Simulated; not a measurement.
# ZrSrO3, r2SCAN: a self-consistent calculation at fixed positions

Program: an electronic-structure code (development build), plane waves with its own PAW datasets. The cell is a crystal's, with a point defect. It was generated, and needn't be a real material.

## Input

Lengths are in Å, energies in eV and positions fractional. Keys for the starting density, mixing and convergence are left out.

```yaml
crystal:
  lattice:
    - [4.121533, -0.014891, -0.008996]
    - [-0.014891, 4.173232, -0.010877]
    - [-0.008996, -0.010877, 4.096469]
  atoms:
    - { symbol: Zr, position: [0.964954, 0.967444, 0.998485] }
    - { symbol: Sr, position: [0.478145, 0.476259, 0.486653] }
    - { symbol: O, position: [0.50847, 0.990236, 0.987157] }
    - { symbol: O, position: [0.978776, 0.470384, 0.007447] }
    - { symbol: O, position: [0.971748, 0.99137, 0.50513] }
kpoints:
  mp_grid: { grid: [5, 4, 5], shift: [0.5, 0.5, 0.5] }
magnetization:
  spin_polarized: false
scf:
  occupations: { method: cold, width: 0.0216 }
  lower_state_search: "off"
hamiltonian:
  pseudopotentials: { kind: paw }
  xc: r2scan
basis:
  ecutwfc: 500
```

## Result

- Free energy: -9465.5106 eV per cell, -1893.1021 eV per atom (its zero depends on the PAW datasets)
- Energy extrapolated to zero smearing: -9465.5106 eV per cell
- Valence electrons: 40
- k-points at the start of the run: 50
- Spin: not polarised

Electrons near each atom are the smooth valence density's integral over a sphere (radii in Å: Zr 1.40, Sr 1.40, O 0.95). The spheres may overlap, only waves up to 11 Å⁻¹ are summed, and the values aren't ionic charges.

| Atom | Electrons |
|---|---|
| Zr 1 | 10.73 |
| Sr 2 | 7.95 |
| O 3 | 5.82 |
| O 4 | 5.77 |
| O 5 | 5.79 |

Long-wave Fourier components of the smooth valence density, as the integral over the cell of the density times exp(-iG·r), in electrons:

| h k l | d, Å | Re | Im |
|---|---|---|---|
| 0 1 0 | 4.173 | 6.89 | 0.28 |
| 1 0 0 | 4.121 | 6.65 | 2.80 |
| 0 0 1 | 4.096 | 6.86 | -0.10 |
| 1 -1 0 | 2.943 | 5.71 | 1.36 |
| 0 1 -1 | 2.931 | 5.69 | -0.12 |
| 1 1 0 | 2.922 | 5.07 | 3.22 |
| 0 1 1 | 2.916 | 5.38 | 2.17 |
| 1 0 -1 | 2.912 | 5.55 | 1.91 |
| 1 0 1 | 2.899 | 5.36 | 1.89 |
| 1 -1 1 | 2.391 | -10.4 | 0.04 |
| 1 -1 -1 | 2.389 | -10.3 | 0.52 |
| 1 1 -1 | 2.386 | -10.3 | -0.97 |
| 1 1 1 | 2.371 | -10.2 | -1.45 |
| 0 2 0 | 2.087 | 15.1 | 4.08 |

This state isn't known to be the ground state.
